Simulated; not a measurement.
# Cs2O4H6, r2SCAN: a self-consistent calculation at fixed positions

Program: an electronic-structure code (development build), plane waves with its own PAW datasets. The cell is a slab in vacuum. It was generated, and needn't be a real material.

## Input

Lengths are in Å, energies in eV and positions fractional. Keys for the starting density, mixing and convergence are left out.

```yaml
crystal:
  lattice:
    - [4.389373, 0.0, 0.0]
    - [2.373306, 10.51129, 0.0]
    - [0.0, 0.0, 20.11011028]
  atoms:
    - { symbol: Cs, position: [0.015466, 0.940474, 0.53600752] }
    - { symbol: Cs, position: [0.801006, 0.37041, 0.4896488] }
    - { symbol: O, position: [0.42854, 0.133586, 0.4483355] }
    - { symbol: O, position: [0.649288, 0.698378, 0.48844463] }
    - { symbol: O, position: [0.415636, 0.170194, 0.57399637] }
    - { symbol: O, position: [0.198537, 0.601052, 0.53169014] }
    - { symbol: H, position: [0.26171, 0.496674, 0.57732703] }
    - { symbol: H, position: [0.601867, 0.802022, 0.45115614] }
    - { symbol: H, position: [0.50653, 0.012919, 0.42267297] }
    - { symbol: H, position: [0.919397, 0.641551, 0.5076311] }
    - { symbol: H, position: [0.413183, 0.151091, 0.50728148] }
    - { symbol: H, position: [0.393215, 0.64608, 0.50878386] }
kpoints:
  mp_grid: { grid: [4, 2, 1], shift: [0.0, 0.0, 0.0] }
magnetization:
  spin_polarized: false
scf:
  occupations: { method: fermi_dirac }
  lower_state_search: "off"
hamiltonian:
  pseudopotentials: { kind: paw }
  xc: r2scan
efield:
  axis: 3
  dipole_correction: true
  amplitude: 0.199
basis:
  ecutwfc: 500
```

## Result

- Free energy: -13735.9863 eV per cell, -1144.6655 eV per atom (its zero depends on the PAW datasets)
- Energy extrapolated to zero smearing: -13735.9232 eV per cell
- Valence electrons: 48
- k-points at the start of the run: 6
- Spin: not polarised

Electrons near each atom are the smooth valence density's integral over a sphere (radii in Å: Cs 1.40, O 0.95, H 0.66). The spheres may overlap, only waves up to 11 Å⁻¹ are summed, and the values aren't ionic charges.

| Atom | Electrons |
|---|---|
| Cs 1 | 6.67 |
| Cs 2 | 6.67 |
| O 3 | 5.56 |
| O 4 | 5.63 |
| O 5 | 5.44 |
| O 6 | 5.68 |
| H 7 | 0.45 |
| H 8 | 0.53 |
| H 9 | 0.53 |
| H 10 | 0.67 |
| H 11 | 0.74 |
| H 12 | 0.72 |

Long-wave Fourier components of the smooth valence density, as its integral over the cell times exp(-iG·r), in electrons:

| h k l | d, Å | Re | Im |
|---|---|---|---|
| 0 0 1 | 20.110 | -45.6 | 2.77 |
| 0 1 0 | 10.511 | 2.03 | -2.27 |
| 0 0 2 | 10.055 | 39.1 | -4.81 |
| 0 1 1 | 9.316 | -1.41 | 1.73 |
| 0 1 -1 | 9.316 | -1.30 | 1.32 |
| 0 1 2 | 7.266 | -0.10 | 0.22 |
| 0 1 -2 | 7.266 | -0.88 | 0.76 |
| 0 0 3 | 6.703 | -30.0 | 5.63 |
| 0 1 3 | 5.652 | 1.81 | -3.07 |
| 0 1 -3 | 5.652 | 4.08 | -3.28 |
| 0 2 0 | 5.256 | -2.34 | -11.2 |
| 0 2 1 | 5.085 | 3.05 | 10.9 |
| 0 2 -1 | 5.085 | 1.44 | 9.91 |
| 0 0 4 | 5.027 | 20.1 | -5.14 |

This state isn't known to be the ground state.
